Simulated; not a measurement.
# LaMg2Ge2, a composed functional: a self-consistent calculation at fixed positions

Program: an electronic-structure code (development build), plane waves with its own PAW datasets. The cell is a known structure type with other elements put in, at an estimated volume. It was generated, and needn't be a real material.

## Input

Lengths are in Å, energies in eV and positions fractional. Keys for the starting density, mixing and convergence are left out.

```yaml
crystal:
  lattice:
    - [4.513657, 0.0, 0.0]
    - [-2.256829, 3.908943, 0.0]
    - [0.0, 0.0, 7.341958]
  atoms:
    - { symbol: La, position: [0.0, 0.0, 0.0] }
    - { symbol: Mg, position: [0.3333, 0.6667, 0.6315] }
    - { symbol: Mg, position: [0.6667, 0.3333, 0.3685] }
    - { symbol: Ge, position: [0.3333, 0.6667, 0.246] }
    - { symbol: Ge, position: [0.6667, 0.3333, 0.754] }
kpoints:
  mp_grid: { grid: [5, 5, 3], shift: [0.0, 0.0, 0.0] }
magnetization:
  spin_polarized: false
scf:
  occupations: { method: fermi_dirac, width: 0.0101 }
  lower_state_search: "off"
hamiltonian:
  pseudopotentials: { kind: paw }
  xc: { exchange: slater, correlation: pbe }
basis:
  ecutwfc: 420
```

## Result

- Free energy: -18152.0861 eV per cell, -3630.4172 eV per atom (its zero depends on the PAW datasets)
- Energy extrapolated to zero smearing: -18152.0855 eV per cell
- Valence electrons: 59
- k-points at the start of the run: 24
- Spin: not polarised

Electrons near each atom are the smooth valence density's integral over a sphere (radii in Å: La 1.40, Mg 1.40, Ge 1.40). The spheres may overlap, only waves up to 11 Å⁻¹ are summed, and the values aren't ionic charges.

| Atom | Electrons |
|---|---|
| La 1 | 8.17 |
| Mg 2 | 8.92 |
| Mg 3 | 8.92 |
| Ge 4 | 12.87 |
| Ge 5 | 12.87 |

Long-wave Fourier components of the smooth valence density, as its integral over the cell times exp(-iG·r), in electrons:

| h k l | d, Å | Re | Im |
|---|---|---|---|
| 0 0 1 | 7.342 | -2.82 | 0.00 |
| 0 1 0 | 3.909 | -13.2 | 0.00 |
| 1 0 0 | 3.909 | -13.2 | 0.00 |
| 1 -1 0 | 3.909 | -13.2 | 0.00 |
| 0 0 2 | 3.671 | -17.4 | 0.00 |
| 0 1 1 | 3.450 | 18.2 | 0.00 |
| 0 1 -1 | 3.450 | 1.12 | 0.00 |
| 1 0 1 | 3.450 | 1.12 | 0.00 |
| 1 0 -1 | 3.450 | 18.2 | 0.00 |
| 1 -1 1 | 3.450 | 18.2 | 0.00 |
| 1 -1 -1 | 3.450 | 1.13 | 0.00 |
| 0 1 2 | 2.676 | 25.1 | 0.00 |
| 0 1 -2 | 2.676 | 0.37 | 0.00 |
| 1 0 2 | 2.676 | 0.37 | 0.00 |

This state isn't known to be the ground state.
